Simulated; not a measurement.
# Fe2K2S4, r2SCAN +U: a self-consistent calculation at fixed positions

Program: an electronic-structure code (development build), plane waves with its own PAW datasets. The cell matches entry 1008695 of the Crystallography Open Database, at 1.014 times its volume per atom.

## Input

Lengths are in Å, energies in eV and positions fractional. Keys for the starting density, mixing and convergence are left out.

```yaml
crystal:
  lattice:
    - [3.557343, 5.690644, 0.0]
    - [3.557343, -5.690644, 0.0]
    - [2.138294, 0.0, -4.98901]
  atoms:
    - { symbol: Fe, position: [0.002, 0.998, 0.75], spin: 4.0 }
    - { symbol: Fe, position: [0.998, 0.002, 0.25], spin: -4.0 }
    - { symbol: K, position: [0.359, 0.641, 0.75] }
    - { symbol: K, position: [0.641, 0.359, 0.25] }
    - { symbol: S, position: [0.295, 0.077, 0.877] }
    - { symbol: S, position: [0.923, 0.705, 0.623] }
    - { symbol: S, position: [0.705, 0.923, 0.123] }
    - { symbol: S, position: [0.077, 0.295, 0.377] }
kpoints:
  mp_grid: { grid: [3, 3, 4], shift: [0.0, 0.0, 0.0] }
magnetization:
  spin_polarized: true
scf:
  occupations: { method: tetrahedron }
hamiltonian:
  pseudopotentials: { kind: paw }
  xc: r2scan
  hubbard:
    projectors: all-electron-ortho-atomic
    sites: [{ species: Fe, l: d, u_eff: 6.72 }]
    double_counting: amf
total_charge: -1
basis:
  ecutwfc: 500
```

## Result

- Free energy: -15688.8631 eV per cell, -1961.1079 eV per atom (its zero depends on the PAW datasets)
- Valence electrons: 75
- k-points at the start of the run: 19 (the crystal's symmetry wasn't imposed)
- Spin: collinear
- Total spin moment of the cell: about -1.0 μB

Electrons near each atom are the smooth valence density's integral over a sphere (radii in Å: Fe 1.40, K 1.40, S 1.32). The spheres may overlap, only waves up to 11 Å⁻¹ are summed, and the values aren't ionic charges. The spin moments are the program's own, from other spheres that don't overlap.

| Atom | Electrons | Spin moment, μB |
|---|---|---|
| Fe 1 | 16.04 | -0.14 |
| Fe 2 | 16.04 | -0.14 |
| K 3 | 7.83 | 0.00 |
| K 4 | 7.83 | 0.00 |
| S 5 | 5.59 | -0.11 |
| S 6 | 5.59 | -0.11 |
| S 7 | 5.58 | -0.11 |
| S 8 | 5.59 | -0.11 |

Long-wave Fourier components of the smooth valence density, as its integral over the cell times exp(-iG·r), in electrons:

| h k l | d, Å | Re | Im |
|---|---|---|---|
| 1 -1 0 | 5.691 | 29.4 | 0.00 |
| 0 1 0 | 5.670 | 25.2 | 0.00 |
| 1 0 0 | 5.670 | 25.2 | 0.00 |
| 0 1 1 | 4.606 | -6.32 | 0.00 |
| 1 0 1 | 4.606 | 6.32 | 0.00 |
| 1 -1 1 | 3.751 | -0.88 | -0.01 |
| 1 -1 -1 | 3.751 | 0.88 | 0.00 |
| 1 -2 0 | 3.281 | 30.9 | -0.01 |
| 2 -1 0 | 3.281 | 30.9 | 0.01 |
| 1 1 0 | 3.270 | 26.0 | 0.01 |
| 0 1 -1 | 3.237 | 15.8 | 0.00 |
| 1 0 -1 | 3.237 | -15.8 | 0.00 |
| 1 -2 -1 | 3.030 | -1.91 | 0.00 |
| 2 -1 1 | 3.030 | 1.91 | 0.00 |

This state isn't known to be the ground state.
